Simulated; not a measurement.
# F12Tb4, PBE: a self-consistent calculation at fixed positions

Program: an electronic-structure code (development build), plane waves with its own PAW datasets. The cell is strained, with displaced atoms. It was generated, and needn't be a real material.

## Input

Lengths are in Å, energies in eV and positions fractional. Keys for the starting density, mixing and convergence are left out.

```yaml
crystal:
  lattice:
    - [6.482578, 0.027803, 0.031069]
    - [0.029664, 6.97389, -0.065333]
    - [0.020913, -0.041218, 4.387299]
  atoms:
    - { symbol: F, position: [0.52929, 0.245588, 0.585835] }
    - { symbol: F, position: [0.9783, 0.756527, 0.075633] }
    - { symbol: F, position: [0.013949, 0.250165, 0.915013] }
    - { symbol: F, position: [0.472826, 0.749157, 0.412934] }
    - { symbol: Tb, position: [0.378432, 0.249215, 0.067187] }
    - { symbol: Tb, position: [0.139641, 0.74671, 0.552906] }
    - { symbol: Tb, position: [0.865598, 0.247635, 0.445483] }
    - { symbol: Tb, position: [0.633847, 0.756797, 0.930977] }
    - { symbol: F, position: [0.167658, 0.06241, 0.384591] }
    - { symbol: F, position: [0.334197, 0.938433, 0.880495] }
    - { symbol: F, position: [0.66217, 0.43181, 0.120382] }
    - { symbol: F, position: [0.839602, 0.577122, 0.625052] }
    - { symbol: F, position: [0.837137, 0.933304, 0.624924] }
    - { symbol: F, position: [0.668127, 0.07745, 0.120519] }
    - { symbol: F, position: [0.343509, 0.570558, 0.889106] }
    - { symbol: F, position: [0.156437, 0.441625, 0.380488] }
kpoints:
  mp_grid: { grid: [3, 3, 4], shift: [0.0, 0.0, 0.0] }
magnetization:
  spin_polarized: false
scf:
  occupations: { method: fermi_dirac }
  lower_state_search: "off"
hamiltonian:
  pseudopotentials: { kind: paw }
  xc: pbe
basis:
  ecutwfc: 420
```

## Result

- Free energy: -49481.5111 eV per cell, -3092.5944 eV per atom (its zero depends on the PAW datasets)
- Energy extrapolated to zero smearing: -49479.8634 eV per cell
- Valence electrons: 160
- k-points at the start of the run: 19
- Spin: not polarised

Electrons near each atom are the smooth valence density's integral over a sphere (radii in Å: F 0.96, Tb 1.40). The spheres may overlap, only waves up to 11 Å⁻¹ are summed, and the values aren't ionic charges.

| Atom | Electrons |
|---|---|
| F 1 | 6.73 |
| F 2 | 6.72 |
| F 3 | 6.71 |
| F 4 | 6.73 |
| Tb 5 | 16.74 |
| Tb 6 | 16.76 |
| Tb 7 | 16.75 |
| Tb 8 | 16.75 |
| F 9 | 6.73 |
| F 10 | 6.74 |
| F 11 | 6.74 |
| F 12 | 6.75 |
| F 13 | 6.74 |
| F 14 | 6.76 |
| F 15 | 6.74 |
| F 16 | 6.74 |

Long-wave Fourier components of the smooth valence density, as the integral over the cell of the density times exp(-iG·r), in electrons:

| h k l | d, Å | Re | Im |
|---|---|---|---|
| 0 1 0 | 6.973 | 1.23 | 0.36 |
| 1 0 0 | 6.482 | -1.05 | 1.10 |
| 1 1 0 | 4.768 | 2.21 | 1.57 |
| 1 -1 0 | 4.727 | -2.77 | -0.42 |
| 0 0 1 | 4.387 | -0.33 | 0.43 |
| 0 1 -1 | 3.745 | 21.8 | -1.31 |
| 0 1 1 | 3.682 | -20.9 | 0.16 |
| 1 0 1 | 3.649 | -32.4 | 1.94 |
| 1 0 -1 | 3.617 | -28.3 | 0.71 |
| 0 2 0 | 3.486 | -43.5 | -1.40 |
| 1 -1 1 | 3.248 | 23.6 | 0.08 |
| 2 0 0 | 3.241 | -3.25 | 0.91 |
| 1 1 -1 | 3.238 | -25.3 | 2.33 |
| 1 1 1 | 3.219 | -22.3 | -0.66 |

This state isn't known to be the ground state. Spin polarisation was switched off, and a magnetic state may lie much lower.
